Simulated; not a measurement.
# O8Cr2CuLi2, a composed functional: a self-consistent calculation at fixed positions

Program: an electronic-structure code (development build), plane waves with its own PAW datasets. The cell is a known structure type with other elements put in, at an estimated volume. It was generated, and needn't be a real material.

## Input

Lengths are in Å, energies in eV and positions fractional. Keys for the starting density, mixing and convergence are left out.

```yaml
crystal:
  lattice:
    - [4.836738, 0.0, 0.0]
    - [2.173781, 4.891592, 0.0]
    - [0.400979, 1.893611, 5.397419]
  atoms:
    - { symbol: O, position: [0.2779, 0.2686, 0.089] }
    - { symbol: O, position: [0.7221, 0.7314, 0.911] }
    - { symbol: Cr, position: [0.2732, 0.9619, 0.3385] }
    - { symbol: Cr, position: [0.7268, 0.0381, 0.6615] }
    - { symbol: Cu, position: [0.5, 0.5, 0.0] }
    - { symbol: O, position: [0.8479, 0.2218, 0.3494] }
    - { symbol: O, position: [0.1521, 0.7782, 0.6506] }
    - { symbol: Li, position: [0.943, 0.573, 0.236] }
    - { symbol: Li, position: [0.057, 0.427, 0.764] }
    - { symbol: O, position: [0.2377, 0.7505, 0.181] }
    - { symbol: O, position: [0.7623, 0.2495, 0.819] }
    - { symbol: O, position: [0.664, 0.7878, 0.4381] }
    - { symbol: O, position: [0.336, 0.2122, 0.5619] }
kpoints:
  mp_grid: { grid: [4, 4, 4], shift: [0.5, 0.0, 0.0] }
magnetization:
  spin_polarized: false
scf:
  occupations: { method: fermi_dirac, width: 0.0177 }
  lower_state_search: "off"
hamiltonian:
  pseudopotentials: { kind: paw }
  xc: { exchange: b88, correlation: lda }
basis:
  ecutwfc: 420
```

## Result

- Free energy: -18512.3375 eV per cell, -1424.0260 eV per atom (its zero depends on the PAW datasets)
- Energy extrapolated to zero smearing: -18512.3338 eV per cell
- Valence electrons: 101
- k-points at the start of the run: 32
- Spin: not polarised

Electrons near each atom are the smooth valence density's integral over a sphere (radii in Å: O 0.95, Cr 1.40, Cu 1.40, Li 1.40). The spheres may overlap, only waves up to 11 Å⁻¹ are summed, and the values aren't ionic charges.

| Atom | Electrons |
|---|---|
| O 1 | 5.71 |
| O 2 | 5.71 |
| Cr 3 | 15.15 |
| Cr 4 | 15.15 |
| Cu 5 | 19.11 |
| O 6 | 5.65 |
| O 7 | 5.65 |
| Li 8 | 3.63 |
| Li 9 | 3.63 |
| O 10 | 5.67 |
| O 11 | 5.67 |
| O 12 | 5.64 |
| O 13 | 5.64 |

Long-wave Fourier components of the smooth valence density, as its integral over the cell times exp(-iG·r), in electrons:

| h k l | d, Å | Re | Im |
|---|---|---|---|
| 0 0 1 | 5.397 | 2.33 | 0.00 |
| 0 1 0 | 4.616 | 4.46 | 0.00 |
| 1 0 0 | 4.408 | -15.8 | 0.00 |
| 0 1 1 | 4.276 | -26.4 | 0.00 |
| 1 1 0 | 4.137 | 13.6 | 0.00 |
| 1 1 1 | 3.716 | -5.67 | 0.00 |
| 1 0 -1 | 3.546 | 6.49 | 0.00 |
| 1 0 1 | 3.296 | -31.8 | 0.00 |
| 0 1 -1 | 3.045 | -32.8 | 0.00 |
| 1 1 -1 | 2.974 | 29.8 | 0.00 |
| 0 1 2 | 2.762 | -20.1 | 0.00 |
| 0 0 2 | 2.699 | 4.17 | 0.00 |
| 1 -1 0 | 2.688 | 4.93 | 0.00 |
| 1 -1 -1 | 2.674 | 28.1 | 0.00 |

This state isn't known to be the ground state.
